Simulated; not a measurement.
# SiTe2, PBE: a self-consistent calculation at fixed positions

Program: an electronic-structure code (development build), plane waves with its own PAW datasets. The cell is strained, with displaced atoms. It was generated, and needn't be a real material.

## Input

Lengths are in Å, energies in eV and positions fractional. Keys for the starting density, mixing and convergence are left out.

```yaml
crystal:
  lattice:
    - [4.189818, -0.14158, 0.125424]
    - [-2.217521, 3.72182, -0.094922]
    - [0.196635, -0.05831, 6.56864]
  atoms:
    - { symbol: Si, position: [0.043414, 0.001997, 0.027474] }
    - { symbol: Te, position: [0.242914, 0.54735, 0.305442] }
    - { symbol: Te, position: [0.7212, 0.369751, 0.754564] }
kpoints:
  mp_grid: { grid: [5, 5, 3], shift: [0.0, 0.0, 0.5] }
magnetization:
  spin_polarized: false
scf:
  occupations: { method: fermi_dirac }
  lower_state_search: "off"
hamiltonian:
  pseudopotentials: { kind: paw }
  xc: pbe
basis:
  ecutwfc: 420
```

## Result

- Free energy: -14594.6268 eV per cell, -4864.8756 eV per atom (its zero depends on the PAW datasets)
- Energy extrapolated to zero smearing: -14594.5820 eV per cell
- Valence electrons: 36
- k-points at the start of the run: 38
- Spin: not polarised

Electrons near each atom are the smooth valence density's integral over a sphere (radii in Å: Si 1.40, Te 1.40). The spheres may overlap, only waves up to 11 Å⁻¹ are summed, and the values aren't ionic charges.

| Atom | Electrons |
|---|---|
| Si 1 | 2.79 |
| Te 2 | 13.94 |
| Te 3 | 13.92 |

Long-wave Fourier components of the smooth valence density, as its integral over the cell times exp(-iG·r), in electrons:

| h k l | d, Å | Re | Im |
|---|---|---|---|
| 0 0 1 | 6.559 | -1.43 | 0.32 |
| 1 -1 0 | 3.733 | -8.66 | 1.10 |
| 0 1 0 | 3.644 | -16.3 | -4.78 |
| 1 0 0 | 3.525 | -0.05 | -0.55 |
| 1 -1 1 | 3.332 | 19.2 | -6.85 |
| 0 0 2 | 3.280 | -16.6 | 6.65 |
| 0 1 -1 | 3.206 | -5.77 | -3.16 |
| 0 1 1 | 3.166 | 13.9 | 0.73 |
| 1 -1 -1 | 3.163 | -14.5 | -0.75 |
| 1 0 1 | 3.161 | -17.9 | 0.94 |
| 1 0 -1 | 3.051 | 19.0 | 5.47 |
| 1 -1 2 | 2.541 | 2.75 | -1.66 |
| 0 1 -2 | 2.456 | 12.4 | 8.99 |
| 1 0 2 | 2.454 | 5.88 | -1.74 |

This state isn't known to be the ground state.
